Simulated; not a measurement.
# Be3Au3Hg3, a composed functional: a self-consistent calculation at fixed positions

Program: an electronic-structure code (development build), plane waves with its own PAW datasets. The cell is a known structure type with other elements put in, then strained and with its atoms displaced. It was generated, and needn't be a real material.

## Input

Lengths are in Å, energies in eV and positions fractional. Keys for the starting density, mixing and convergence are left out.

```yaml
crystal:
  lattice:
    - [3.590349, 6.130888, 0.002751]
    - [-3.550411, 6.107829, 0.035566]
    - [-0.016405, 0.01106, 3.366019]
  atoms:
    - { symbol: Be, position: [0.628509, 0.408344, 0.506947] }
    - { symbol: Be, position: [0.408866, 0.008462, 0.508333] }
    - { symbol: Be, position: [0.007297, 0.5936, 0.513136] }
    - { symbol: Au, position: [0.007115, 0.013933, 0.423659] }
    - { symbol: Au, position: [0.331874, 0.329863, 0.018304] }
    - { symbol: Au, position: [0.662405, 0.677627, 0.026941] }
    - { symbol: Hg, position: [0.260492, 0.744941, 0.034084] }
    - { symbol: Hg, position: [0.720829, 0.994196, 0.993673] }
    - { symbol: Hg, position: [0.990339, 0.267136, 0.974191] }
kpoints:
  mp_grid: { grid: [2, 2, 3], shift: [0, 0, 0] }
magnetization:
  spin_polarized: false
scf:
  occupations: { method: fermi_dirac }
hamiltonian:
  pseudopotentials: { kind: paw }
  xc:
    exchange: pbe
    correlation: pbe
    exx: { coeff: 0.159, omega: 0.208 }
basis:
  ecutwfc: 420
```

## Result

The hybrid ran on the mesh above. Its free energy and density were then corrected to a 3×3×5 mesh, by adding the change that a PBE run showed between the two meshes.

- Free energy: -81171.7200 eV per cell, -9019.0800 eV per atom (its zero depends on the PAW datasets)
- Valence electrons: 123
- k-points at the start of the run: 8
- Spin: not polarised

Electrons near each atom are the smooth valence density's integral over a sphere (radii in Å: Be 1.31, Au 1.40, Hg 1.40). The spheres may overlap, only waves up to 11 Å⁻¹ are summed, and the values aren't ionic charges.

| Atom | Electrons |
|---|---|
| Be 1 | 1.39 |
| Be 2 | 1.45 |
| Be 3 | 1.35 |
| Au 4 | 18.60 |
| Au 5 | 17.95 |
| Au 6 | 18.06 |
| Hg 7 | 18.98 |
| Hg 8 | 18.91 |
| Hg 9 | 19.09 |

Long-wave Fourier components of the smooth valence density, as its integral over the cell times exp(-iG·r), in electrons:

| h k l | d, Å | Re | Im |
|---|---|---|---|
| 1 0 0 | 6.185 | 12.2 | -0.06 |
| 0 1 0 | 6.150 | 15.5 | -0.43 |
| 1 1 0 | 6.119 | 10.7 | -3.30 |
| 1 -1 0 | 3.570 | 20.4 | 29.6 |
| 2 1 0 | 3.552 | 25.0 | -34.0 |
| 1 2 0 | 3.532 | 20.9 | 25.0 |
| 0 0 1 | 3.366 | 52.5 | -9.66 |
| 2 0 0 | 3.092 | -11.0 | -2.96 |
| 0 2 0 | 3.075 | -13.6 | 1.34 |
| 2 2 0 | 3.060 | -9.53 | -8.40 |
| 0 1 1 | 2.967 | -5.15 | -2.03 |
| 1 0 -1 | 2.963 | -9.56 | 2.54 |
| 1 1 1 | 2.957 | -13.0 | -5.41 |
| 1 0 1 | 2.950 | -15.4 | -0.65 |

This state isn't known to be the ground state.
